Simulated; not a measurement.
# C3LiCa4N6, r2SCAN: a self-consistent calculation at fixed positions

Program: an electronic-structure code (development build), plane waves with its own PAW datasets. The cell is a known structure type with other elements put in, then strained and with its atoms displaced. It was generated, and needn't be a real material.

## Input

Lengths are in Å, energies in eV and positions fractional. Keys for the starting density, mixing and convergence are left out.

```yaml
crystal:
  lattice:
    - [-3.50196, 3.529528, 3.4514]
    - [3.571139, -3.490596, 3.481648]
    - [3.440031, 3.428667, -3.412469]
  atoms:
    - { symbol: C, position: [0.989414, 0.502247, 0.484903] }
    - { symbol: C, position: [0.51284, 0.020091, 0.525654] }
    - { symbol: C, position: [0.510557, 0.515833, 0.999055] }
    - { symbol: Li, position: [0.011731, 0.008313, 0.020726] }
    - { symbol: Ca, position: [0.506414, 0.495268, 0.494908] }
    - { symbol: Ca, position: [0.492459, 0.99568, 0.994823] }
    - { symbol: Ca, position: [0.016868, 0.00817, 0.501755] }
    - { symbol: Ca, position: [0.98754, 0.50275, 0.972891] }
    - { symbol: "N", position: [0.985138, 0.290074, 0.292371] }
    - { symbol: "N", position: [0.333432, 0.010598, 0.303227] }
    - { symbol: "N", position: [0.001116, 0.686236, 0.684984] }
    - { symbol: "N", position: [0.695719, 0.022885, 0.692743] }
    - { symbol: "N", position: [0.308786, 0.320198, 0.004095] }
    - { symbol: "N", position: [0.686501, 0.660003, 0.986955] }
kpoints:
  mp_grid: { grid: [4, 4, 4], shift: [0.0, 0.5, 0.5] }
magnetization:
  spin_polarized: false
scf:
  occupations: { method: fermi_dirac, width: 0.0257 }
  lower_state_search: "off"
hamiltonian:
  pseudopotentials: { kind: paw }
  xc: r2scan
basis:
  ecutwfc: 500
```

## Result

- Free energy: -10562.5502 eV per cell, -754.4679 eV per atom (its zero depends on the PAW datasets)
- Energy extrapolated to zero smearing: -10562.5404 eV per cell
- Valence electrons: 85
- k-points at the start of the run: 32
- Spin: not polarised

Electrons near each atom are the smooth valence density's integral over a sphere (radii in Å: C 1.06, Li 1.40, Ca 1.40, N 1.02). The spheres may overlap, only waves up to 11 Å⁻¹ are summed, and the values aren't ionic charges.

| Atom | Electrons |
|---|---|
| C 1 | 4.58 |
| C 2 | 4.96 |
| C 3 | 5.09 |
| Li 4 | 3.27 |
| Ca 5 | 8.64 |
| Ca 6 | 8.67 |
| Ca 7 | 8.63 |
| Ca 8 | 8.69 |
| N 9 | 5.06 |
| N 10 | 5.15 |
| N 11 | 5.26 |
| N 12 | 5.42 |
| N 13 | 5.09 |
| N 14 | 5.54 |

Long-wave Fourier components of the smooth valence density, as its integral over the cell times exp(-iG·r), in electrons:

| h k l | d, Å | Re | Im |
|---|---|---|---|
| 1 -1 0 | 4.982 | 0.73 | -2.67 |
| 0 1 0 | 4.979 | 1.03 | -1.94 |
| 1 0 0 | 4.939 | 1.17 | 0.78 |
| 0 0 1 | 4.894 | 2.07 | 1.25 |
| 0 1 -1 | 4.882 | 1.20 | 1.96 |
| 1 0 -1 | 4.880 | 1.86 | -0.75 |
| 1 -1 -1 | 3.505 | -6.65 | 2.36 |
| 1 -1 1 | 3.478 | -5.64 | -1.30 |
| 1 1 -1 | 3.466 | -5.79 | -0.45 |
| 1 -2 0 | 2.884 | -12.6 | 1.42 |
| 2 -1 0 | 2.861 | -8.88 | -0.88 |
| 0 1 1 | 2.860 | -10.9 | -0.05 |
| 1 1 0 | 2.858 | -8.87 | -1.93 |
| 1 -2 1 | 2.857 | -10.8 | 0.00 |

This state isn't known to be the ground state.
